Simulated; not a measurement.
# Ca2Cu3Cl2O4, a composed functional: a self-consistent calculation at fixed positions

Program: an electronic-structure code (development build), plane waves with its own PAW datasets. The cell is a known structure type with other elements put in, then strained and with its atoms displaced. It was generated, and needn't be a real material.

## Input

Lengths are in Å, energies in eV and positions fractional. Keys for the starting density, mixing and convergence are left out.

```yaml
crystal:
  lattice:
    - [-0.058352, 5.468635, 0.000396]
    - [5.492347, -0.058352, -0.042438]
    - [2.765912, 2.704685, -6.356393]
  atoms:
    - { symbol: Ca, position: [0.366299, 0.361345, 0.272609] }
    - { symbol: Ca, position: [0.622851, 0.624857, 0.73839] }
    - { symbol: Cu, position: [0.487604, 0.001592, 0.004438] }
    - { symbol: Cu, position: [0.001329, 0.503552, 0.990859] }
    - { symbol: Cu, position: [0.997846, 0.011125, 0.997373] }
    - { symbol: Cl, position: [0.746274, 0.241357, 0.513688] }
    - { symbol: Cl, position: [0.22496, 0.743902, 0.505727] }
    - { symbol: O, position: [0.239754, 0.250512, 0.993964] }
    - { symbol: O, position: [0.248111, 0.739283, 0.004654] }
    - { symbol: O, position: [0.762452, 0.75362, 0.991915] }
    - { symbol: O, position: [0.756882, 0.26581, 0.998445] }
kpoints:
  mp_grid: { grid: [4, 4, 3], shift: [0.0, 0.5, 0.5] }
magnetization:
  spin_polarized: false
scf:
  occupations: { method: fermi_dirac }
  lower_state_search: "off"
hamiltonian:
  pseudopotentials: { kind: paw }
  xc:
    exchange: { pbe: { weight: 1.0, kappa: 0.964, mu: 0.2713 } }
    correlation: pbesol
basis:
  ecutwfc: 420
```

## Result

- Free energy: -28122.2576 eV per cell, -2556.5689 eV per atom (its zero depends on the PAW datasets)
- Energy extrapolated to zero smearing: -28122.2035 eV per cell
- Valence electrons: 115
- k-points at the start of the run: 24
- Spin: not polarised

Electrons near each atom are the smooth valence density's integral over a sphere (radii in Å: Ca 1.40, Cu 1.40, Cl 1.28, O 0.95). The spheres may overlap, only waves up to 11 Å⁻¹ are summed, and the values aren't ionic charges.

| Atom | Electrons |
|---|---|
| Ca 1 | 8.32 |
| Ca 2 | 8.36 |
| Cu 3 | 18.93 |
| Cu 4 | 19.47 |
| Cu 5 | 19.24 |
| Cl 6 | 6.22 |
| Cl 7 | 6.22 |
| O 8 | 5.72 |
| O 9 | 5.68 |
| O 10 | 5.67 |
| O 11 | 5.71 |

Long-wave Fourier components of the smooth valence density, as its integral over the cell times exp(-iG·r), in electrons:

| h k l | d, Å | Re | Im |
|---|---|---|---|
| 0 0 1 | 6.335 | 61.8 | 2.03 |
| 0 1 1 | 5.067 | 6.37 | -2.20 |
| 1 0 1 | 5.020 | 6.83 | 0.47 |
| 1 0 0 | 5.020 | 8.23 | -1.51 |
| 0 1 0 | 5.010 | 5.87 | -1.37 |
| 1 -1 0 | 3.916 | -12.1 | -0.79 |
| 1 1 1 | 3.834 | -12.0 | -2.50 |
| 0 1 2 | 3.373 | 24.3 | -3.19 |
| 1 -1 -1 | 3.348 | -7.89 | 0.27 |
| 1 0 2 | 3.342 | 26.4 | 1.62 |
| 1 0 -1 | 3.342 | 25.4 | -2.06 |
| 0 1 -1 | 3.323 | 23.6 | 0.90 |
| 1 -1 1 | 3.315 | -8.50 | 0.07 |
| 1 1 2 | 3.296 | -8.75 | -2.82 |

This state isn't known to be the ground state.
